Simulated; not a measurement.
# Mg4Sn4Sr4, a composed functional: a self-consistent calculation at fixed positions

Program: an electronic-structure code (development build), plane waves with its own PAW datasets. The cell is strained, with displaced atoms. It was generated, and needn't be a real material.

## Input

Lengths are in Å, energies in eV and positions fractional. Keys for the starting density, mixing and convergence are left out.

```yaml
crystal:
  lattice:
    - [8.034385, 0.027427, 0.08616]
    - [0.016496, 4.876628, 0.036914]
    - [0.092164, 0.065649, 8.517983]
  atoms:
    - { symbol: Mg, position: [0.640314, 0.261237, 0.994796] }
    - { symbol: Mg, position: [0.871856, 0.775219, 0.561327] }
    - { symbol: Mg, position: [0.170713, 0.204966, 0.451379] }
    - { symbol: Mg, position: [0.32274, 0.762029, 0.946781] }
    - { symbol: Sn, position: [0.264653, 0.245292, 0.093437] }
    - { symbol: Sn, position: [0.231387, 0.785241, 0.605496] }
    - { symbol: Sn, position: [0.772104, 0.268613, 0.407315] }
    - { symbol: Sn, position: [0.71058, 0.768761, 0.881023] }
    - { symbol: Sr, position: [0.508047, 0.265807, 0.66563] }
    - { symbol: Sr, position: [0.004983, 0.808404, 0.193752] }
    - { symbol: Sr, position: [0.017097, 0.278951, 0.780719] }
    - { symbol: Sr, position: [0.504468, 0.727073, 0.33847] }
kpoints:
  mp_grid: { grid: [3, 4, 2], shift: [0.5, 0.0, 0.5] }
magnetization:
  spin_polarized: false
scf:
  occupations: { method: fermi_dirac, width: 0.0196 }
  lower_state_search: "off"
hamiltonian:
  pseudopotentials: { kind: paw }
  xc: { exchange: pbe, correlation: lyp }
basis:
  ecutwfc: 420
```

## Result

- Free energy: -45958.0433 eV per cell, -3829.8369 eV per atom (its zero depends on the PAW datasets)
- Energy extrapolated to zero smearing: -45958.0416 eV per cell
- Valence electrons: 136
- k-points at the start of the run: 12
- Spin: not polarised

Electrons near each atom are the smooth valence density's integral over a sphere (radii in Å: Mg 1.40, Sn 1.40, Sr 1.40). The spheres may overlap, only waves up to 11 Å⁻¹ are summed, and the values aren't ionic charges.

| Atom | Electrons |
|---|---|
| Mg 1 | 9.01 |
| Mg 2 | 9.01 |
| Mg 3 | 9.09 |
| Mg 4 | 8.98 |
| Sn 5 | 12.44 |
| Sn 6 | 12.56 |
| Sn 7 | 12.45 |
| Sn 8 | 12.45 |
| Sr 9 | 8.14 |
| Sr 10 | 8.08 |
| Sr 11 | 8.10 |
| Sr 12 | 8.08 |

Long-wave Fourier components of the smooth valence density, as the integral over the cell of the density times exp(-iG·r), in electrons:

| h k l | d, Å | Re | Im |
|---|---|---|---|
| 0 0 1 | 8.516 | -4.53 | 7.10 |
| 1 0 0 | 8.033 | -0.20 | -3.49 |
| 1 0 1 | 5.907 | -15.0 | -3.43 |
| 1 0 -1 | 5.782 | -9.85 | 0.00 |
| 0 1 0 | 4.876 | 6.12 | -0.50 |
| 0 1 1 | 4.260 | -11.8 | -0.45 |
| 0 0 2 | 4.258 | 21.8 | 3.17 |
| 0 1 -1 | 4.204 | 8.54 | 0.15 |
| 1 1 0 | 4.180 | 4.99 | -3.38 |
| 1 -1 0 | 4.156 | 4.00 | -6.02 |
| 2 0 0 | 4.016 | -25.5 | -5.45 |
| 1 0 2 | 3.796 | -30.0 | -9.52 |
| 1 1 1 | 3.789 | -10.8 | 1.96 |
| 1 -1 -1 | 3.738 | 4.99 | 7.73 |

This state isn't known to be the ground state.
